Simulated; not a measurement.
# Se4Nb2Li2, PBE: a self-consistent calculation at fixed positions

Program: an electronic-structure code (development build), plane waves with its own PAW datasets. The cell is a known structure type with other elements put in, then strained and with its atoms displaced. It was generated, and needn't be a real material.

## Input

Lengths are in Å, energies in eV and positions fractional. Keys for the starting density, mixing and convergence are left out.

```yaml
crystal:
  lattice:
    - [1.700002, 3.062999, 0.092047]
    - [-1.610975, 3.0116, 0.053127]
    - [0.167893, 0.36156, 14.747016]
  atoms:
    - { symbol: Se, position: [0.32007, 0.360442, 0.131402] }
    - { symbol: Se, position: [0.67119, 0.630492, 0.637304] }
    - { symbol: Se, position: [0.314913, 0.323187, 0.357598] }
    - { symbol: Se, position: [0.707014, 0.660527, 0.850925] }
    - { symbol: Nb, position: [0.973568, 0.077298, 0.242951] }
    - { symbol: Nb, position: [0.966642, 0.989761, 0.749751] }
    - { symbol: Li, position: [0.984009, 0.952767, 0.005618] }
    - { symbol: Li, position: [0.969992, 0.022773, 0.492339] }
kpoints:
  mp_grid: { grid: [6, 6, 2], shift: [0.5, 0.5, 0.0] }
magnetization:
  spin_polarized: false
scf:
  occupations: { method: methfessel_paxton, width: 0.2296 }
  lower_state_search: "off"
hamiltonian:
  pseudopotentials: { kind: paw }
  xc: pbe
basis:
  ecutwfc: 420
```

## Result

- Free energy: -31396.9943 eV per cell, -3924.6243 eV per atom (its zero depends on the PAW datasets)
- Energy extrapolated to zero smearing: -31396.9975 eV per cell
- Valence electrons: 96
- k-points at the start of the run: 36
- Spin: not polarised

Electrons near each atom are the smooth valence density's integral over a sphere (radii in Å: Se 1.40, Nb 1.40, Li 1.40). The spheres may overlap, only waves up to 11 Å⁻¹ are summed, and the values aren't ionic charges.

| Atom | Electrons |
|---|---|
| Se 1 | 15.32 |
| Se 2 | 15.27 |
| Se 3 | 15.25 |
| Se 4 | 15.46 |
| Nb 5 | 11.51 |
| Nb 6 | 11.74 |
| Li 7 | 2.58 |
| Li 8 | 2.49 |

Long-wave Fourier components of the smooth valence density, as its integral over the cell times exp(-iG·r), in electrons:

| h k l | d, Å | Re | Im |
|---|---|---|---|
| 0 0 1 | 14.731 | 0.45 | 0.58 |
| 0 0 2 | 7.366 | -28.9 | -1.80 |
| 0 0 3 | 4.910 | -1.04 | -3.48 |
| 0 0 4 | 3.683 | -24.7 | -4.88 |
| 1 1 0 | 3.034 | -5.99 | 0.31 |
| 1 1 1 | 3.000 | 23.5 | 4.29 |
| 0 0 5 | 2.946 | 1.92 | -1.80 |
| 1 1 -1 | 2.944 | -24.5 | 3.63 |
| 1 0 0 | 2.942 | -0.23 | 3.24 |
| 1 0 1 | 2.909 | -29.0 | -0.20 |
| 0 1 0 | 2.870 | -8.75 | -3.22 |
| 1 0 -1 | 2.861 | 31.5 | -0.86 |
| 1 1 2 | 2.853 | -5.23 | -3.79 |
| 0 1 1 | 2.819 | -29.5 | 0.56 |

This state isn't known to be the ground state.
